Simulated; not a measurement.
# P2O8Al2, r2SCAN: a self-consistent calculation at fixed positions

Program: an electronic-structure code (development build), plane waves with its own PAW datasets. The cell is strained, with displaced atoms. It was generated, and needn't be a real material.

## Input

Lengths are in Å, energies in eV and positions fractional. Keys for the starting density, mixing and convergence are left out.

```yaml
crystal:
  lattice:
    - [3.422252, 3.492224, -0.047539]
    - [3.371655, -3.441579, -0.000184]
    - [0.047133, 0.046815, -7.197336]
  atoms:
    - { symbol: P, position: [0.300041, 0.297949, 0.001454] }
    - { symbol: P, position: [0.695227, 0.701537, 0.493675] }
    - { symbol: O, position: [0.582899, 0.247991, 0.062761] }
    - { symbol: O, position: [0.413816, 0.750685, 0.560243] }
    - { symbol: O, position: [0.249056, 0.594114, 0.940207] }
    - { symbol: O, position: [0.745354, 0.411045, 0.440791] }
    - { symbol: Al, position: [0.199902, 0.800398, 0.746952] }
    - { symbol: Al, position: [0.795636, 0.200981, 0.2496] }
    - { symbol: O, position: [0.249337, 0.116158, 0.834257] }
    - { symbol: O, position: [0.767214, 0.870251, 0.321115] }
    - { symbol: O, position: [0.117767, 0.248476, 0.170772] }
    - { symbol: O, position: [0.869165, 0.770728, 0.667292] }
kpoints:
  mp_grid: { grid: [4, 4, 3], shift: [0.0, 0.5, 0.5] }
magnetization:
  spin_polarized: false
scf:
  occupations: { method: fermi_dirac }
  lower_state_search: "off"
hamiltonian:
  pseudopotentials: { kind: paw }
  xc: r2scan
basis:
  ecutwfc: 500
```

## Result

- Free energy: -7160.5736 eV per cell, -596.7145 eV per atom (its zero depends on the PAW datasets)
- Energy extrapolated to zero smearing: -7160.5736 eV per cell
- Valence electrons: 64
- k-points at the start of the run: 24
- Spin: not polarised

Electrons near each atom are the smooth valence density's integral over a sphere (radii in Å: P 1.39, O 0.95, Al 1.40). The spheres may overlap, only waves up to 11 Å⁻¹ are summed, and the values aren't ionic charges.

| Atom | Electrons |
|---|---|
| P 1 | 10.40 |
| P 2 | 10.46 |
| O 3 | 6.08 |
| O 4 | 6.11 |
| O 5 | 6.04 |
| O 6 | 6.10 |
| Al 7 | 4.95 |
| Al 8 | 5.04 |
| O 9 | 6.09 |
| O 10 | 6.07 |
| O 11 | 6.08 |
| O 12 | 6.01 |

Long-wave Fourier components of the smooth valence density, as the integral over the cell of the density times exp(-iG·r), in electrons:

| h k l | d, Å | Re | Im |
|---|---|---|---|
| 0 0 1 | 7.196 | 0.26 | -0.52 |
| 1 0 0 | 4.888 | -2.28 | 0.18 |
| 0 1 0 | 4.817 | -1.41 | 0.46 |
| 1 0 1 | 4.080 | 10.6 | -18.5 |
| 1 0 -1 | 4.008 | -10.4 | -17.2 |
| 0 1 1 | 4.004 | -10.1 | -16.7 |
| 0 1 -1 | 4.002 | 10.6 | -18.1 |
| 0 0 2 | 3.598 | 6.23 | -0.34 |
| 1 -1 0 | 3.466 | 6.95 | -0.11 |
| 1 1 0 | 3.397 | -4.26 | 0.20 |
| 1 -1 1 | 3.139 | 4.94 | -0.45 |
| 1 -1 -1 | 3.107 | -6.07 | 0.17 |
| 1 1 1 | 3.088 | -0.22 | 10.0 |
| 1 1 -1 | 3.056 | -0.69 | 9.34 |

This state isn't known to be the ground state.
